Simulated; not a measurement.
# F3NMn, a composed functional: a self-consistent calculation at fixed positions

Program: an electronic-structure code (development build), plane waves with its own PAW datasets. The cell is a known structure type with other elements put in, then strained and with its atoms displaced. It was generated, and needn't be a real material.

## Input

Lengths are in Å, energies in eV and positions fractional. Keys for the starting density, mixing and convergence are left out.

```yaml
crystal:
  lattice:
    - [3.584372, -0.02147, 0.008785]
    - [-0.02147, 3.55746, -0.009783]
    - [0.008785, -0.009783, 3.598019]
  atoms:
    - { symbol: F, position: [0.479026, 0.976425, 0.059486] }
    - { symbol: F, position: [0.977516, 0.499701, 0.008987] }
    - { symbol: F, position: [0.007994, 0.976831, 0.549447] }
    - { symbol: "N", position: [0.527217, 0.564598, 0.475425] }
    - { symbol: Mn, position: [0.970907, 0.98556, 0.994025] }
kpoints:
  mp_grid: { grid: [5, 5, 5], shift: [0.0, 0.0, 0.0] }
magnetization:
  spin_polarized: false
scf:
  occupations: { method: tetrahedron }
  lower_state_search: "off"
hamiltonian:
  pseudopotentials: { kind: paw }
  xc: { exchange: r2scan, correlation: pbesol }
basis:
  ecutwfc: 500
```

## Result

- Free energy: -6718.1225 eV per cell, -1343.6245 eV per atom (its zero depends on the PAW datasets)
- Valence electrons: 41
- k-points at the start of the run: 63
- Spin: not polarised

Electrons near each atom are the smooth valence density's integral over a sphere (radii in Å: F 0.96, N 1.02, Mn 1.40). The spheres may overlap, only waves up to 11 Å⁻¹ are summed, and the values aren't ionic charges.

| Atom | Electrons |
|---|---|
| F 1 | 6.83 |
| F 2 | 6.87 |
| F 3 | 6.90 |
| N 4 | 4.18 |
| Mn 5 | 17.36 |

Long-wave Fourier components of the smooth valence density, as its integral over the cell times exp(-iG·r), in electrons:

| h k l | d, Å | Re | Im |
|---|---|---|---|
| 0 0 1 | 3.598 | 13.3 | -0.79 |
| 1 0 0 | 3.584 | 13.2 | 2.40 |
| 0 1 0 | 3.557 | 13.4 | 4.13 |
| 1 0 1 | 2.545 | 7.23 | 5.34 |
| 1 -1 0 | 2.540 | 6.81 | -0.08 |
| 0 1 -1 | 2.537 | 6.56 | -1.04 |
| 1 0 -1 | 2.533 | 7.46 | -2.23 |
| 0 1 1 | 2.523 | 6.65 | 0.55 |
| 1 1 0 | 2.510 | 6.33 | -0.54 |
| 1 -1 1 | 2.082 | -5.88 | 3.48 |
| 1 -1 -1 | 2.068 | -6.16 | -2.49 |
| 1 1 -1 | 2.059 | -5.11 | -1.75 |
| 1 1 1 | 2.058 | -6.55 | 4.11 |
| 0 0 2 | 1.799 | 17.2 | -3.91 |

This state isn't known to be the ground state.
